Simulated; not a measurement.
# Cu2Rh2As4AuN, PBE: a self-consistent calculation at fixed positions

Program: an electronic-structure code (development build), plane waves with its own PAW datasets. The cell is a stack of two films. It was generated, and needn't be a real material.

## Input

Lengths are in Å, energies in eV and positions fractional. Keys for the starting density, mixing and convergence are left out.

```yaml
crystal:
  lattice:
    - [3.449206, -0.003573, 0.013712]
    - [0.004259, -4.109687, 0.018383]
    - [0.045007, -0.050623, 11.250177]
  atoms:
    - { symbol: Cu, position: [0.996134, 0.811405, 0.293051] }
    - { symbol: Cu, position: [0.591985, 0.281797, 0.323967] }
    - { symbol: Rh, position: [0.03971, 0.218277, 0.081981] }
    - { symbol: Rh, position: [0.518275, 0.805672, 0.512565] }
    - { symbol: As, position: [0.067651, 0.802411, 0.700805] }
    - { symbol: As, position: [0.479248, 0.283486, 0.707679] }
    - { symbol: As, position: [0.543255, 0.762574, 0.175787] }
    - { symbol: As, position: [0.075999, 0.262126, 0.437719] }
    - { symbol: Au, position: [0.651415, 0.64186, 0.910628] }
    - { symbol: "N", position: [0.657422, 0.15595, 0.908947] }
kpoints:
  mp_grid: { grid: [5, 5, 2], shift: [0.0, 0.5, 0.5] }
magnetization:
  spin_polarized: false
scf:
  occupations: { method: fermi_dirac }
  lower_state_search: "off"
hamiltonian:
  pseudopotentials: { kind: paw }
  xc: pbe
basis:
  ecutwfc: 420
```

## Result

- Free energy: -59007.7787 eV per cell, -5900.7779 eV per atom (its zero depends on the PAW datasets)
- Energy extrapolated to zero smearing: -59007.6647 eV per cell
- Valence electrons: 156
- k-points at the start of the run: 25
- Spin: not polarised

Electrons near each atom are the smooth valence density's integral over a sphere (radii in Å: Cu 1.40, Rh 1.40, As 1.40, Au 1.40, N 1.02). The spheres may overlap, only waves up to 11 Å⁻¹ are summed, and the values aren't ionic charges.

| Atom | Electrons |
|---|---|
| Cu 1 | 19.13 |
| Cu 2 | 19.13 |
| Rh 3 | 15.87 |
| Rh 4 | 16.10 |
| As 5 | 14.06 |
| As 6 | 13.99 |
| As 7 | 14.38 |
| As 8 | 14.46 |
| Au 9 | 17.97 |
| N 10 | 4.66 |

Long-wave Fourier components of the smooth valence density, as its integral over the cell times exp(-iG·r), in electrons:

| h k l | d, Å | Re | Im |
|---|---|---|---|
| 0 0 1 | 11.250 | -10.9 | -19.6 |
| 0 0 2 | 5.625 | -14.7 | 11.2 |
| 0 1 0 | 4.110 | 4.59 | 6.13 |
| 0 1 1 | 3.871 | -11.7 | -4.36 |
| 0 1 -1 | 3.849 | -2.71 | 8.84 |
| 0 0 3 | 3.750 | 14.7 | -1.64 |
| 1 0 0 | 3.449 | -8.96 | 12.9 |
| 0 1 2 | 3.333 | 4.56 | -17.9 |
| 1 0 1 | 3.305 | 6.90 | 1.04 |
| 0 1 -2 | 3.304 | -9.67 | 1.20 |
| 1 0 -1 | 3.290 | -3.91 | 21.0 |
| 1 0 2 | 2.951 | -18.0 | -3.88 |
| 1 0 -2 | 2.930 | 16.1 | 2.90 |
| 0 0 4 | 2.812 | 3.53 | 9.08 |

This state isn't known to be the ground state.
